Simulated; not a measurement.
# Sb2P6, PBE with spin-orbit coupling: a self-consistent calculation at fixed positions

Program: an electronic-structure code (development build), plane waves with its own PAW datasets. The cell is a known structure type with other elements put in, then strained and with its atoms displaced. It was generated, and needn't be a real material.

## Input

Lengths are in Å, energies in eV and positions fractional. Keys for the starting density, mixing and convergence are left out.

```yaml
crystal:
  lattice:
    - [5.250414, 0.001343, 0.000232]
    - [0.001343, 5.245483, -0.000241]
    - [0.000232, -0.000241, 5.241192]
  atoms:
    - { symbol: Sb, position: [0.002214, 0.995645, 0.005182] }
    - { symbol: Sb, position: [0.491905, 0.512892, 0.486767] }
    - { symbol: P, position: [0.23938, 0.012903, 0.512601] }
    - { symbol: P, position: [0.498734, 0.77255, 0.011419] }
    - { symbol: P, position: [0.749646, 0.008689, 0.480921] }
    - { symbol: P, position: [0.492889, 0.255103, 0.983046] }
    - { symbol: P, position: [0.997544, 0.520655, 0.744708] }
    - { symbol: P, position: [0.006428, 0.48854, 0.241343] }
kpoints:
  mp_grid: { grid: [4, 4, 4], shift: [0.0, 0.5, 0.0] }
magnetization:
  noncollinear: true
  spin_orbit: true
scf:
  occupations: { method: fermi_dirac }
hamiltonian:
  pseudopotentials: { kind: paw_fr }
  xc: pbe
basis:
  ecutwfc: 420
```

## Result

- Free energy: -17501.6780 eV per cell, -2187.7098 eV per atom (its zero depends on the PAW datasets)
- Energy extrapolated to zero smearing: -17501.5997 eV per cell
- Valence electrons: 60
- k-points at the start of the run: 32
- Spin: spinor wavefunctions, with every site's spin moment under 0.01 μB

Electrons near each atom are the smooth valence density's integral over a sphere (radii in Å: Sb 1.40, P 1.39). The spheres may overlap, only waves up to 11 Å⁻¹ are summed, and the values aren't ionic charges.

| Atom | Electrons |
|---|---|
| Sb 1 | 13.02 |
| Sb 2 | 12.98 |
| P 3 | 4.25 |
| P 4 | 4.26 |
| P 5 | 4.23 |
| P 6 | 4.21 |
| P 7 | 4.22 |
| P 8 | 4.26 |

Long-wave Fourier components of the smooth valence density, as its integral over the cell times exp(-iG·r), in electrons:

| h k l | d, Å | Re | Im |
|---|---|---|---|
| 1 0 0 | 5.250 | 0.26 | -1.05 |
| 0 1 0 | 5.245 | 0.44 | 1.01 |
| 0 0 1 | 5.241 | 0.10 | -1.42 |
| 1 1 0 | 3.712 | 15.3 | 0.05 |
| 1 -1 0 | 3.710 | 15.5 | 0.85 |
| 1 0 1 | 3.709 | 15.7 | 0.69 |
| 1 0 -1 | 3.709 | 15.1 | -0.20 |
| 0 1 -1 | 3.708 | 15.7 | -0.64 |
| 0 1 1 | 3.707 | 15.7 | 0.15 |
| 1 1 -1 | 3.029 | -0.09 | 1.40 |
| 1 1 1 | 3.029 | -0.57 | -0.62 |
| 1 -1 1 | 3.028 | 0.97 | -2.46 |
| 1 -1 -1 | 3.028 | -1.43 | -0.57 |
| 2 0 0 | 2.625 | 17.9 | 0.47 |

This state isn't known to be the ground state.
